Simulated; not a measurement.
# H4PtNa2F6TiAg, PBE: a self-consistent calculation at fixed positions

Program: an electronic-structure code (development build), plane waves with its own PAW datasets. The cell is a stack of two films. It was generated, and needn't be a real material.

## Input

Lengths are in Å, energies in eV and positions fractional. Keys for the starting density, mixing and convergence are left out.

```yaml
crystal:
  lattice:
    - [5.236298, -0.002158, 0.01317]
    - [-0.2832, 4.962795, -0.007796]
    - [0.020641, -0.011697, 8.215335]
  atoms:
    - { symbol: H, position: [0.701281, 0.651879, 0.267098] }
    - { symbol: H, position: [0.917513, 0.438757, 0.094485] }
    - { symbol: H, position: [0.223382, 0.144089, 0.328167] }
    - { symbol: H, position: [0.505785, 0.85056, 0.073368] }
    - { symbol: Pt, position: [0.726152, 0.637958, 0.085356] }
    - { symbol: Na, position: [0.211366, 0.631715, 0.286824] }
    - { symbol: Na, position: [0.75033, 0.157281, 0.292632] }
    - { symbol: F, position: [0.167936, 0.159123, 0.826007] }
    - { symbol: F, position: [0.652342, 0.932222, 0.89069] }
    - { symbol: Ti, position: [0.118559, 0.293287, 0.601827] }
    - { symbol: F, position: [0.380782, 0.10153, 0.556357] }
    - { symbol: F, position: [0.843386, 0.466686, 0.661693] }
    - { symbol: F, position: [0.284602, 0.599239, 0.67013] }
    - { symbol: F, position: [0.939294, 0.971025, 0.526111] }
    - { symbol: Ag, position: [0.618596, 0.81803, 0.600918] }
kpoints:
  mp_grid: { grid: [4, 4, 3], shift: [0.5, 0.5, 0.5] }
magnetization:
  spin_polarized: false
scf:
  occupations: { method: fermi_dirac }
  lower_state_search: "off"
hamiltonian:
  pseudopotentials: { kind: paw }
  xc: pbe
basis:
  ecutwfc: 420
```

## Result

- Free energy: -30498.5575 eV per cell, -2033.2372 eV per atom (its zero depends on the PAW datasets)
- Energy extrapolated to zero smearing: -30498.4849 eV per cell
- Valence electrons: 113
- k-points at the start of the run: 24
- Spin: not polarised

Electrons near each atom are the smooth valence density's integral over a sphere (radii in Å: H 0.66, Pt 1.40, Na 1.40, F 0.96, Ti 1.40, Ag 1.40). The spheres may overlap, only waves up to 11 Å⁻¹ are summed, and the values aren't ionic charges.

| Atom | Electrons |
|---|---|
| H 1 | 0.78 |
| H 2 | 0.84 |
| H 3 | 0.58 |
| H 4 | 0.66 |
| Pt 5 | 17.42 |
| Na 6 | 8.24 |
| Na 7 | 8.28 |
| F 8 | 6.62 |
| F 9 | 6.58 |
| Ti 10 | 12.57 |
| F 11 | 6.84 |
| F 12 | 6.75 |
| F 13 | 6.76 |
| F 14 | 6.81 |
| Ag 15 | 18.44 |

Long-wave Fourier components of the smooth valence density, as its integral over the cell times exp(-iG·r), in electrons:

| h k l | d, Å | Re | Im |
|---|---|---|---|
| 0 0 1 | 8.215 | -23.1 | 15.0 |
| 1 0 0 | 5.228 | -2.48 | 16.6 |
| 0 1 0 | 4.963 | 2.80 | 13.1 |
| 1 0 1 | 4.420 | 6.22 | 10.2 |
| 1 0 -1 | 4.401 | -11.1 | 13.8 |
| 0 1 -1 | 4.253 | -14.2 | -1.47 |
| 0 1 1 | 4.242 | -6.50 | 14.3 |
| 0 0 2 | 4.108 | 1.78 | -33.6 |
| 1 -1 0 | 3.707 | 10.2 | 23.6 |
| 1 1 0 | 3.500 | -26.2 | -12.7 |
| 1 -1 1 | 3.386 | -6.80 | -4.94 |
| 1 -1 -1 | 3.372 | 15.5 | -24.1 |
| 1 0 2 | 3.237 | 6.64 | 14.9 |
| 1 0 -2 | 3.222 | -16.4 | 5.55 |

This state isn't known to be the ground state.
